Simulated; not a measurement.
# O10Cu2V2, PBE +U: a self-consistent calculation at fixed positions

Program: an electronic-structure code (development build), plane waves with its own PAW datasets. The cell is a known structure type with other elements put in, at an estimated volume. It was generated, and needn't be a real material.

## Input

Lengths are in Å, energies in eV and positions fractional. Keys for the starting density, mixing and convergence are left out.

```yaml
crystal:
  lattice:
    - [6.60067384, 0.0, 0.0]
    - [0.0, 6.60067384, 0.0]
    - [0.0, 0.0, 4.26000048]
  atoms:
    - { symbol: O, position: [0.25, 0.25, 0.2327] }
    - { symbol: O, position: [0.75, 0.75, 0.7673] }
    - { symbol: O, position: [0.7034, 0.4623, 0.2597] }
    - { symbol: O, position: [0.0377, 0.7034, 0.2597] }
    - { symbol: O, position: [0.7966, 0.0377, 0.2597] }
    - { symbol: O, position: [0.4623, 0.7966, 0.2597] }
    - { symbol: O, position: [0.2966, 0.5377, 0.7403] }
    - { symbol: O, position: [0.9623, 0.2966, 0.7403] }
    - { symbol: O, position: [0.2034, 0.9623, 0.7403] }
    - { symbol: O, position: [0.5377, 0.2034, 0.7403] }
    - { symbol: Cu, position: [0.25, 0.75, 0.5], spin: 1.0 }
    - { symbol: Cu, position: [0.75, 0.25, 0.5], spin: 1.0 }
    - { symbol: V, position: [0.25, 0.25, 0.8395], spin: 2.0 }
    - { symbol: V, position: [0.75, 0.75, 0.1605], spin: 2.0 }
kpoints:
  mp_grid: { grid: [3, 3, 4], shift: [0.0, 0.0, 0.0] }
magnetization:
  spin_polarized: true
scf:
  occupations: { method: fermi_dirac }
hamiltonian:
  pseudopotentials: { kind: paw }
  xc: pbe
  hubbard:
    projectors: all-electron-ortho-atomic
    sites:
      - { species: Cu, l: d, u_eff: 6.36 }
      - { species: V, l: d, u_eff: 6.95 }
      - { species: O, l: p, u_eff: 6.3 }
basis:
  ecutwfc: 420
```

## Result

- Free energy: -24698.4632 eV per cell, -1764.1759 eV per atom (its zero depends on the PAW datasets)
- Energy extrapolated to zero smearing: -24698.4632 eV per cell
- Valence electrons: 124
- k-points at the start of the run: 19 (the crystal's symmetry wasn't imposed)
- Spin: collinear
- Total spin moment of the cell: about -8.0 μB

Electrons near each atom are the smooth valence density's integral over a sphere (radii in Å: O 0.95, Cu 1.40, V 1.40). The spheres may overlap, only waves up to 11 Å⁻¹ are summed, and the values aren't ionic charges. The spin moments are the program's own, from other spheres that don't overlap.

| Atom | Electrons | Spin moment, μB |
|---|---|---|
| O 1 | 5.60 | -0.68 |
| O 2 | 5.60 | -0.68 |
| O 3 | 5.57 | -0.78 |
| O 4 | 5.57 | -0.77 |
| O 5 | 5.57 | -0.78 |
| O 6 | 5.57 | -0.77 |
| O 7 | 5.57 | -0.77 |
| O 8 | 5.57 | -0.78 |
| O 9 | 5.57 | -0.77 |
| O 10 | 5.57 | -0.78 |
| Cu 11 | 20.44 | -0.89 |
| Cu 12 | 20.42 | -0.89 |
| V 13 | 13.28 | 1.23 |
| V 14 | 13.28 | 1.23 |

Long-wave Fourier components of the smooth valence density, as its integral over the cell times exp(-iG·r), in electrons:

| h k l | d, Å | Re | Im |
|---|---|---|---|
| 1 1 0 | 4.667 | 11.7 | 0.00 |
| 1 -1 0 | 4.667 | -11.7 | 0.00 |
| 0 0 1 | 4.260 | -23.0 | 0.00 |
| 0 1 1 | 3.579 | 19.6 | -0.03 |
| 0 1 -1 | 3.579 | -19.6 | -0.03 |
| 1 0 1 | 3.579 | 19.6 | 0.03 |
| 1 0 -1 | 3.579 | -19.6 | 0.03 |
| 0 2 0 | 3.300 | -55.7 | 0.00 |
| 2 0 0 | 3.300 | -55.7 | 0.00 |
| 1 1 1 | 3.147 | -39.6 | 0.07 |
| 1 1 -1 | 3.147 | -39.6 | -0.07 |
| 1 -1 1 | 3.147 | 39.6 | 0.07 |
| 1 -1 -1 | 3.147 | 39.6 | -0.07 |
| 1 2 0 | 2.952 | 0.00 | 0.10 |

This state isn't known to be the ground state.
